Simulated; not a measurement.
# S4Si4Co4, r2SCAN: a self-consistent calculation at fixed positions

Program: an electronic-structure code (development build), plane waves with its own PAW datasets. The cell is a known structure type with other elements put in, at an estimated volume. It was generated, and needn't be a real material.

## Input

Lengths are in Å, energies in eV and positions fractional. Keys for the starting density, mixing and convergence are left out.

```yaml
crystal:
  lattice:
    - [3.35512792, 3.35512792, 0.0]
    - [0.0, 3.35512792, 7.62572227]
    - [3.35512792, 0.0, 7.62572227]
  atoms:
    - { symbol: S, position: [0.439, 0.061, 0.561] }
    - { symbol: S, position: [0.939, 0.561, 0.061] }
    - { symbol: S, position: [0.061, 0.939, 0.439] }
    - { symbol: S, position: [0.561, 0.439, 0.939] }
    - { symbol: Si, position: [0.0, 0.0, 0.0] }
    - { symbol: Si, position: [0.5, 0.5, 0.5] }
    - { symbol: Si, position: [0.0, 0.5, 0.5] }
    - { symbol: Si, position: [0.5, 0.0, 0.0] }
    - { symbol: Co, position: [0.11375, 0.38625, 0.88625], spin: 3.0 }
    - { symbol: Co, position: [0.61375, 0.88625, 0.38625], spin: -3.0 }
    - { symbol: Co, position: [0.38625, 0.61375, 0.11375], spin: 3.0 }
    - { symbol: Co, position: [0.88625, 0.11375, 0.61375], spin: -3.0 }
kpoints:
  mp_grid: { grid: [4, 4, 4], shift: [0.0, 0.0, 0.0] }
magnetization:
  spin_polarized: true
scf:
  occupations: { method: cold, width: 0.0211 }
hamiltonian:
  pseudopotentials: { kind: paw }
  xc: r2scan
basis:
  ecutwfc: 500
```

## Result

- Free energy: -26702.6626 eV per cell, -2225.2219 eV per atom (its zero depends on the PAW datasets)
- Energy extrapolated to zero smearing: -26702.6624 eV per cell
- Valence electrons: 108
- k-points at the start of the run: 18
- Spin: collinear
- Total spin moment of the cell: about 0.0 μB

Electrons near each atom are the smooth valence density's integral over a sphere (radii in Å: S 1.32, Si 1.40, Co 1.39). The spheres may overlap, only waves up to 11 Å⁻¹ are summed, and the values aren't ionic charges. The spin moments are the program's own, from other spheres that don't overlap.

| Atom | Electrons | Spin moment, μB |
|---|---|---|
| S 1 | 5.33 | 0.07 |
| S 2 | 5.33 | -0.07 |
| S 3 | 5.33 | 0.07 |
| S 4 | 5.33 | -0.07 |
| Si 5 | 3.72 | 0.00 |
| Si 6 | 3.72 | 0.00 |
| Si 7 | 3.72 | 0.00 |
| Si 8 | 3.72 | 0.00 |
| Co 9 | 16.43 | 1.89 |
| Co 10 | 16.43 | -1.89 |
| Co 11 | 16.43 | 1.89 |
| Co 12 | 16.43 | -1.89 |

Long-wave Fourier components of the smooth valence density, as its integral over the cell times exp(-iG·r), in electrons:

| h k l | d, Å | Re | Im |
|---|---|---|---|
| 0 1 1 | 7.626 | -11.2 | 0.00 |
| 0 2 2 | 3.813 | -45.7 | 0.00 |
| 1 0 -1 | 3.071 | 0.00 | -42.7 |
| 1 1 2 | 3.071 | 0.00 | -42.7 |
| 1 -1 0 | 3.071 | 0.00 | 42.7 |
| 1 2 1 | 3.071 | 0.00 | 42.7 |
| 0 3 3 | 2.542 | 26.1 | 0.00 |
| 1 2 3 | 2.519 | 0.00 | 5.28 |
| 1 3 2 | 2.519 | 0.00 | -5.28 |
| 1 -2 -1 | 2.519 | 0.00 | -5.28 |
| 1 -1 -2 | 2.519 | 0.00 | 5.28 |
| 0 1 -1 | 2.372 | -48.3 | 0.00 |
| 2 1 1 | 2.372 | -48.2 | 0.00 |
| 0 0 2 | 2.265 | 10.6 | 0.00 |

This state isn't known to be the ground state.
